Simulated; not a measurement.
# IBi, r2SCANh: a self-consistent calculation at fixed positions

Program: an electronic-structure code (development build), plane waves with its own PAW datasets. The cell is a known structure type with other elements put in, at an estimated volume. It was generated, and needn't be a real material.

## Input

Lengths are in Å, energies in eV and positions fractional. Keys for the starting density, mixing and convergence are left out.

```yaml
crystal:
  lattice:
    - [0.0, 3.407744, 3.407744]
    - [3.407744, 0.0, 3.407744]
    - [3.407744, 3.407744, 0.0]
  atoms:
    - { symbol: I, position: [0.0, 0.0, 0.0] }
    - { symbol: Bi, position: [0.5, 0.5, 0.5] }
kpoints:
  mp_grid: { grid: [3, 3, 3], shift: [0, 0, 0] }
magnetization:
  spin_polarized: false
scf:
  occupations: { method: gaussian, width: 0.0415 }
hamiltonian:
  pseudopotentials: { kind: paw }
  xc: r2scanh
basis:
  ecutwfc: 500
```

## Result

The hybrid ran on the mesh above. Its free energy and density were then corrected to a 5×5×5 mesh, by adding the change that an r2SCAN run showed between the two meshes.

- Free energy: -19937.2698 eV per cell, -9968.6349 eV per atom (its zero depends on the PAW datasets)
- Valence electrons: 32
- k-points at the start of the run: 4
- Spin: not polarised

Electrons near each atom are the smooth valence density's integral over a sphere (radii in Å: I 1.40, Bi 1.40). The spheres may overlap, only waves up to 11 Å⁻¹ are summed, and the values aren't ionic charges.

| Atom | Electrons |
|---|---|
| I 1 | 14.95 |
| Bi 2 | 12.65 |

Long-wave Fourier components of the smooth valence density, as the integral over the cell of the density times exp(-iG·r), in electrons:

| h k l | d, Å | Re | Im |
|---|---|---|---|
| 0 0 1 | 3.935 | 2.25 | 0.00 |
| 0 1 0 | 3.935 | 2.25 | 0.00 |
| 1 0 0 | 3.935 | 2.25 | 0.00 |
| 1 1 1 | 3.935 | 2.25 | 0.00 |
| 0 1 1 | 3.408 | 20.0 | 0.00 |
| 1 0 1 | 3.408 | 20.0 | 0.00 |
| 1 1 0 | 3.408 | 20.0 | 0.00 |
| 0 1 -1 | 2.410 | 14.1 | 0.00 |
| 1 0 -1 | 2.410 | 14.1 | 0.00 |
| 1 1 2 | 2.410 | 14.1 | 0.00 |
| 1 -1 0 | 2.410 | 14.1 | 0.00 |
| 1 2 1 | 2.410 | 14.1 | 0.00 |
| 2 1 1 | 2.410 | 14.1 | 0.00 |
| 0 1 2 | 2.055 | 2.04 | 0.00 |

This state isn't known to be the ground state.
